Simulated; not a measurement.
# O7Ca3Mn2, a composed functional: a self-consistent calculation at fixed positions

Program: an electronic-structure code (development build), plane waves with its own PAW datasets. The cell is a slab in vacuum. It was generated, and needn't be a real material.

## Input

Lengths are in Å, energies in eV and positions fractional. Keys for the starting density, mixing and convergence are left out.

```yaml
crystal:
  lattice:
    - [3.723585, 0.0, 0.0]
    - [1.950546, -9.938399, 0.0]
    - [0.0, 0.0, 20.48571857]
  atoms:
    - { symbol: O, position: [0.031138, 0.945955, 0.5850768] }
    - { symbol: Ca, position: [0.348332, 0.323444, 0.52446866] }
    - { symbol: Ca, position: [0.754785, 0.607842, 0.46682426] }
    - { symbol: O, position: [0.640351, 0.771763, 0.56822303] }
    - { symbol: O, position: [0.088162, 0.77845, 0.48595803] }
    - { symbol: O, position: [0.421632, 0.176825, 0.41976117] }
    - { symbol: O, position: [0.943222, 0.152704, 0.5074424] }
    - { symbol: Mn, position: [0.146085, 0.747118, 0.570478], spin: 4.5 }
    - { symbol: Mn, position: [0.942284, 0.190572, 0.41492321], spin: 4.5 }
    - { symbol: O, position: [0.224159, 0.549274, 0.54969434] }
    - { symbol: O, position: [0.787567, 0.399889, 0.42920918] }
    - { symbol: Ca, position: [0.56221, 0.954736, 0.50366266] }
kpoints:
  mp_grid: { grid: [5, 2, 1], shift: [0.0, 0.5, 0.0] }
magnetization:
  spin_polarized: true
scf:
  occupations: { method: fermi_dirac }
hamiltonian:
  pseudopotentials: { kind: paw }
  xc: { exchange: rpbe, correlation: lyp }
efield:
  axis: 3
  dipole_correction: true
  amplitude: 0.128
basis:
  ecutwfc: 420
```

## Result

- Free energy: -17270.3962 eV per cell, -1439.1997 eV per atom (its zero depends on the PAW datasets)
- Energy extrapolated to zero smearing: -17270.3260 eV per cell
- Valence electrons: 102
- k-points at the start of the run: 5
- Spin: collinear
- Total spin moment of the cell: about 6.0 μB

Electrons near each atom are the smooth valence density's integral over a sphere (radii in Å: O 0.95, Ca 1.40, Mn 1.40). The spheres may overlap, only waves up to 11 Å⁻¹ are summed, and the values aren't ionic charges. The spin moments are the program's own, from other spheres that don't overlap.

| Atom | Electrons | Spin moment, μB |
|---|---|---|
| O 1 | 5.47 | -0.34 |
| Ca 2 | 8.40 | 0.01 |
| Ca 3 | 8.53 | 0.01 |
| O 4 | 5.72 | 0.01 |
| O 5 | 5.70 | 0.01 |
| O 6 | 5.71 | 0.09 |
| O 7 | 5.57 | -0.06 |
| Mn 8 | 15.47 | 2.25 |
| Mn 9 | 14.96 | 2.71 |
| O 10 | 5.59 | 0.03 |
| O 11 | 5.53 | 0.04 |
| Ca 12 | 8.50 | 0.01 |

Long-wave Fourier components of the smooth valence density, as its integral over the cell times exp(-iG·r), in electrons:

| h k l | d, Å | Re | Im |
|---|---|---|---|
| 0 0 1 | 20.486 | -94.1 | 0.20 |
| 0 0 2 | 10.243 | 72.7 | -1.07 |
| 0 1 0 | 9.938 | 5.52 | 2.87 |
| 0 1 1 | 8.942 | -22.4 | -2.63 |
| 0 1 -1 | 8.942 | 13.3 | -4.18 |
| 0 1 2 | 7.133 | 32.4 | 3.33 |
| 0 1 -2 | 7.133 | -28.3 | 5.99 |
| 0 0 3 | 6.829 | -43.9 | 2.83 |
| 0 1 3 | 5.628 | -33.2 | -4.22 |
| 0 1 -3 | 5.628 | 34.7 | -7.32 |
| 0 0 4 | 5.121 | 15.2 | -5.20 |
| 0 2 0 | 4.969 | -23.2 | -6.87 |
| 0 2 1 | 4.829 | 13.3 | 7.22 |
| 0 2 -1 | 4.829 | 28.1 | 4.76 |

This state isn't known to be the ground state.
